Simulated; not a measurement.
# Nd2Au4, a composed functional +U: a self-consistent calculation at fixed positions

Program: an electronic-structure code (development build), plane waves with its own PAW datasets. The cell is a known structure type with other elements put in, at an estimated volume. It was generated, and needn't be a real material.

## Input

Lengths are in Å, energies in eV and positions fractional. Keys for the starting density, mixing and convergence are left out.

```yaml
crystal:
  lattice:
    - [0.0, 4.135464, 4.135464]
    - [4.135464, 0.0, 4.135464]
    - [4.135464, 4.135464, 0.0]
  atoms:
    - { symbol: Nd, position: [0.0, 0.0, 0.0] }
    - { symbol: Nd, position: [0.25, 0.25, 0.25] }
    - { symbol: Au, position: [0.625, 0.625, 0.625] }
    - { symbol: Au, position: [0.125, 0.625, 0.625] }
    - { symbol: Au, position: [0.625, 0.625, 0.125] }
    - { symbol: Au, position: [0.625, 0.125, 0.625] }
kpoints:
  mp_grid: { grid: [4, 4, 4], shift: [0.0, 0.0, 0.0] }
magnetization:
  spin_polarized: false
scf:
  occupations: { method: fermi_dirac }
hamiltonian:
  pseudopotentials: { kind: paw }
  xc:
    exchange: { pbe: { weight: 1.0, kappa: 0.739, mu: 0.2221 } }
    correlation: { pbe: { weight: 1.0, beta: 0.0304 } }
  hubbard:
    projectors: all-electron-ortho-atomic
    sites: [{ species: Au, l: d, u_eff: 2.32 }]
basis:
  ecutwfc: 420
```

## Result

- Free energy: -67438.6150 eV per cell, -11239.7692 eV per atom (its zero depends on the PAW datasets)
- Energy extrapolated to zero smearing: -67437.9464 eV per cell
- Valence electrons: 104
- k-points at the start of the run: 8
- Spin: not polarised

Electrons near each atom are the smooth valence density's integral over a sphere (radii in Å: Nd 1.40, Au 1.40). The spheres may overlap, only waves up to 11 Å⁻¹ are summed, and the values aren't ionic charges.

| Atom | Electrons |
|---|---|
| Nd 1 | 11.48 |
| Nd 2 | 11.48 |
| Au 3 | 17.85 |
| Au 4 | 17.85 |
| Au 5 | 17.85 |
| Au 6 | 17.85 |

Eigenvalues of the Hubbard occupation matrices (for one spin):

- Au 3 5d: 0.97 0.97 0.97 0.97 0.98
- Au 4 5d: 0.97 0.97 0.97 0.97 0.98
- Au 5 5d: 0.97 0.97 0.97 0.97 0.98
- Au 6 5d: 0.97 0.97 0.97 0.97 0.98

Long-wave Fourier components of the smooth valence density, as its integral over the cell times exp(-iG·r), in electrons:

| h k l | d, Å | Re | Im |
|---|---|---|---|
| 0 0 1 | 4.775 | -12.1 | 12.1 |
| 0 1 0 | 4.775 | -12.1 | 12.1 |
| 1 0 0 | 4.775 | -12.1 | 12.1 |
| 1 1 1 | 4.775 | -12.1 | -12.1 |
| 0 1 -1 | 2.924 | 12.6 | 0.00 |
| 1 0 -1 | 2.924 | 12.6 | 0.00 |
| 1 1 2 | 2.924 | 12.6 | 0.00 |
| 1 2 1 | 2.924 | 12.6 | 0.00 |
| 1 -1 0 | 2.924 | 12.6 | 0.00 |
| 2 1 1 | 2.924 | 12.6 | 0.00 |
| 0 1 2 | 2.494 | 18.8 | 18.8 |
| 0 2 1 | 2.494 | 18.8 | 18.8 |
| 1 0 2 | 2.494 | 18.8 | 18.8 |
| 1 1 -1 | 2.494 | 18.8 | -18.8 |

This state isn't known to be the ground state.
